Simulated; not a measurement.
# Ba3Cr2C8, a composed functional: a self-consistent calculation at fixed positions

Program: an electronic-structure code (development build), plane waves with its own PAW datasets. The cell is a known structure type with other elements put in, at an estimated volume. It was generated, and needn't be a real material.

## Input

Lengths are in Å, energies in eV and positions fractional. Keys for the starting density, mixing and convergence are left out.

```yaml
crystal:
  lattice:
    - [5.759214, 0.0, 0.0]
    - [-2.879607, 4.987629, 0.0]
    - [-2.879607, 1.662543, 7.147069]
  atoms:
    - { symbol: Ba, position: [0.0, 0.0, 0.0] }
    - { symbol: Ba, position: [0.20592, 0.79408, 0.61776] }
    - { symbol: Ba, position: [0.79408, 0.20592, 0.38224] }
    - { symbol: Cr, position: [0.40704, 0.59296, 0.22112] }
    - { symbol: Cr, position: [0.59296, 0.40704, 0.77888] }
    - { symbol: C, position: [0.72703, 0.27297, 0.69613] }
    - { symbol: C, position: [0.72703, 0.75793, 0.69613] }
    - { symbol: C, position: [0.24207, 0.27297, 0.69613] }
    - { symbol: C, position: [0.27297, 0.72703, 0.30387] }
    - { symbol: C, position: [0.75793, 0.72703, 0.30387] }
    - { symbol: C, position: [0.27297, 0.24207, 0.30387] }
    - { symbol: C, position: [0.32872, 0.67128, 0.98616] }
    - { symbol: C, position: [0.67128, 0.32872, 0.01384] }
kpoints:
  mp_grid: { grid: [4, 4, 3], shift: [0.5, 0.5, 0.0] }
magnetization:
  spin_polarized: false
scf:
  occupations: { method: fermi_dirac, width: 0.0413 }
  lower_state_search: "off"
hamiltonian:
  pseudopotentials: { kind: paw }
  xc: { exchange: { rpbe: 0.53, b88: 0.47 }, correlation: lyp }
total_charge: -2
basis:
  ecutwfc: 420
```

## Result

- Free energy: -26627.0362 eV per cell, -2048.2336 eV per atom (its zero depends on the PAW datasets)
- Energy extrapolated to zero smearing: -26627.0204 eV per cell
- Valence electrons: 92
- k-points at the start of the run: 16
- Spin: not polarised

Electrons near each atom are the smooth valence density's integral over a sphere (radii in Å: Ba 1.40, Cr 1.40, C 1.06). The spheres may overlap, only waves up to 11 Å⁻¹ are summed, and the values aren't ionic charges.

| Atom | Electrons |
|---|---|
| Ba 1 | 7.55 |
| Ba 2 | 7.61 |
| Ba 3 | 7.61 |
| Cr 4 | 16.00 |
| Cr 5 | 16.00 |
| C 6 | 3.76 |
| C 7 | 3.76 |
| C 8 | 3.76 |
| C 9 | 3.76 |
| C 10 | 3.76 |
| C 11 | 3.76 |
| C 12 | 3.77 |
| C 13 | 3.77 |

Long-wave Fourier components of the smooth valence density, as its integral over the cell times exp(-iG·r), in electrons:

| h k l | d, Å | Re | Im |
|---|---|---|---|
| 0 0 1 | 7.147 | 0.73 | 0.00 |
| 0 1 0 | 4.858 | -14.5 | 0.00 |
| 1 0 0 | 4.858 | -14.5 | 0.00 |
| 1 -1 -1 | 4.858 | -14.5 | 0.00 |
| 0 1 1 | 4.522 | 7.69 | 0.00 |
| 1 0 -1 | 4.522 | 7.69 | 0.00 |
| 1 -1 0 | 4.522 | 7.69 | 0.00 |
| 1 0 1 | 3.651 | -12.9 | 0.00 |
| 1 -1 -2 | 3.651 | -12.9 | 0.00 |
| 0 1 -1 | 3.651 | -12.9 | 0.00 |
| 0 0 2 | 3.574 | -21.9 | 0.00 |
| 0 1 2 | 3.252 | 25.7 | 0.00 |
| 1 0 -2 | 3.252 | 25.7 | 0.00 |
| 1 -1 1 | 3.252 | 25.7 | 0.00 |

This state isn't known to be the ground state.
